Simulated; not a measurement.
# TbRu3, PBE: a self-consistent calculation at fixed positions

Program: an electronic-structure code (development build), plane waves with its own PAW datasets. The cell is a known structure type with other elements put in, at an estimated volume. It was generated, and needn't be a real material.

## Input

Lengths are in Å, energies in eV and positions fractional. Keys for the starting density, mixing and convergence are left out.

```yaml
crystal:
  lattice:
    - [4.064887, 0.0, 0.0]
    - [0.0, 4.064887, 0.0]
    - [0.0, 0.0, 4.064887]
  atoms:
    - { symbol: Tb, position: [0.0, 0.0, 0.0] }
    - { symbol: Ru, position: [0.0, 0.5, 0.5] }
    - { symbol: Ru, position: [0.5, 0.0, 0.5] }
    - { symbol: Ru, position: [0.5, 0.5, 0.0] }
kpoints:
  mp_grid: { grid: [5, 5, 5], shift: [0.5, 0.5, 0.5] }
magnetization:
  spin_polarized: false
scf:
  occupations: { method: fermi_dirac }
  lower_state_search: "off"
hamiltonian:
  pseudopotentials: { kind: paw }
  xc: pbe
basis:
  ecutwfc: 420
```

## Result

- Free energy: -27574.3109 eV per cell, -6893.5777 eV per atom (its zero depends on the PAW datasets)
- Energy extrapolated to zero smearing: -27573.9687 eV per cell
- Valence electrons: 67
- k-points at the start of the run: 10
- Spin: not polarised

Electrons near each atom are the smooth valence density's integral over a sphere (radii in Å: Tb 1.40, Ru 1.40). The spheres may overlap, only waves up to 11 Å⁻¹ are summed, and the values aren't ionic charges.

| Atom | Electrons |
|---|---|
| Tb 1 | 17.25 |
| Ru 2 | 15.08 |
| Ru 3 | 15.08 |
| Ru 4 | 15.08 |

Long-wave Fourier components of the smooth valence density, as its integral over the cell times exp(-iG·r), in electrons:

| h k l | d, Å | Re | Im |
|---|---|---|---|
| 0 0 1 | 4.065 | 2.18 | 0.00 |
| 0 1 0 | 4.065 | 2.18 | 0.00 |
| 1 0 0 | 4.065 | 2.18 | 0.00 |
| 0 1 1 | 2.874 | 1.97 | 0.00 |
| 0 1 -1 | 2.874 | 1.97 | 0.00 |
| 1 0 1 | 2.874 | 1.97 | 0.00 |
| 1 0 -1 | 2.874 | 1.97 | 0.00 |
| 1 1 0 | 2.874 | 1.97 | 0.00 |
| 1 -1 0 | 2.874 | 1.97 | 0.00 |
| 1 1 1 | 2.347 | 31.2 | 0.00 |
| 1 1 -1 | 2.347 | 31.2 | 0.00 |
| 1 -1 1 | 2.347 | 31.2 | 0.00 |
| 1 -1 -1 | 2.347 | 31.2 | 0.00 |
| 0 0 2 | 2.032 | 25.5 | 0.00 |

This state isn't known to be the ground state.
